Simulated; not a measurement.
# Tb2Cu2Sb4, r2SCAN: a self-consistent calculation at fixed positions

Program: an electronic-structure code (development build), plane waves with its own PAW datasets. The cell is strained, with displaced atoms. It was generated, and needn't be a real material.

## Input

Lengths are in Å, energies in eV and positions fractional. Keys for the starting density, mixing and convergence are left out.

```yaml
crystal:
  lattice:
    - [4.304991, 0.029972, 0.00282]
    - [0.029972, 4.266019, 0.009302]
    - [0.006552, 0.021611, 9.912499]
  atoms:
    - { symbol: Tb, position: [0.23107, 0.234695, 0.756869], spin: 6.0 }
    - { symbol: Tb, position: [0.774232, 0.751011, 0.24715], spin: 6.0 }
    - { symbol: Cu, position: [0.756759, 0.261427, 0.992973], spin: 1.0 }
    - { symbol: Cu, position: [0.259658, 0.724736, 0.996579], spin: 1.0 }
    - { symbol: Sb, position: [0.717956, 0.261104, 0.4995], spin: 0.0 }
    - { symbol: Sb, position: [0.242843, 0.760834, 0.490706], spin: 0.0 }
    - { symbol: Sb, position: [0.278848, 0.24592, 0.159719], spin: 0.0 }
    - { symbol: Sb, position: [0.758511, 0.76711, 0.836727], spin: 0.0 }
kpoints:
  mp_grid: { grid: [4, 4, 2], shift: [0.5, 0.0, 0.5] }
magnetization:
  spin_polarized: true
scf:
  occupations: { method: fermi_dirac, width: 0.0207 }
hamiltonian:
  pseudopotentials: { kind: paw }
  xc: r2scan
basis:
  ecutwfc: 500
```

## Result

- Free energy: -59178.2281 eV per cell, -7397.2785 eV per atom (its zero depends on the PAW datasets)
- Energy extrapolated to zero smearing: -59178.2273 eV per cell
- Valence electrons: 136
- k-points at the start of the run: 16
- Spin: collinear
- Total spin moment of the cell: about 11.9 μB

Electrons near each atom are the smooth valence density's integral over a sphere (radii in Å: Tb 1.40, Cu 1.40, Sb 1.40). The spheres may overlap, only waves up to 11 Å⁻¹ are summed, and the values aren't ionic charges. The spin moments are the program's own, from other spheres that don't overlap.

| Atom | Electrons | Spin moment, μB |
|---|---|---|
| Tb 1 | 16.72 | 5.94 |
| Tb 2 | 16.72 | 5.96 |
| Cu 3 | 18.60 | -0.02 |
| Cu 4 | 18.59 | -0.02 |
| Sb 5 | 13.16 | -0.02 |
| Sb 6 | 13.16 | -0.02 |
| Sb 7 | 13.30 | -0.03 |
| Sb 8 | 13.35 | -0.03 |

Long-wave Fourier components of the smooth valence density, as its integral over the cell times exp(-iG·r), in electrons:

| h k l | d, Å | Re | Im |
|---|---|---|---|
| 0 0 1 | 9.912 | 24.7 | 0.49 |
| 0 0 2 | 4.956 | 16.8 | 4.26 |
| 1 0 0 | 4.305 | 0.42 | -0.09 |
| 0 1 0 | 4.266 | -0.83 | -0.16 |
| 1 0 1 | 3.950 | 8.72 | 1.39 |
| 1 0 -1 | 3.947 | -7.24 | -1.97 |
| 0 1 1 | 3.925 | 7.07 | 1.13 |
| 0 1 -1 | 3.912 | -12.8 | -2.58 |
| 0 0 3 | 3.304 | -10.0 | 0.70 |
| 1 0 2 | 3.252 | -19.6 | 1.58 |
| 1 0 -2 | 3.248 | 10.5 | -2.71 |
| 0 1 2 | 3.240 | -21.1 | 0.02 |
| 0 1 -2 | 3.226 | 10.4 | -1.26 |
| 1 1 0 | 3.051 | 6.63 | 2.95 |

This state isn't known to be the ground state. An open f shell has many self-consistent states, and a run often ends in a higher one.
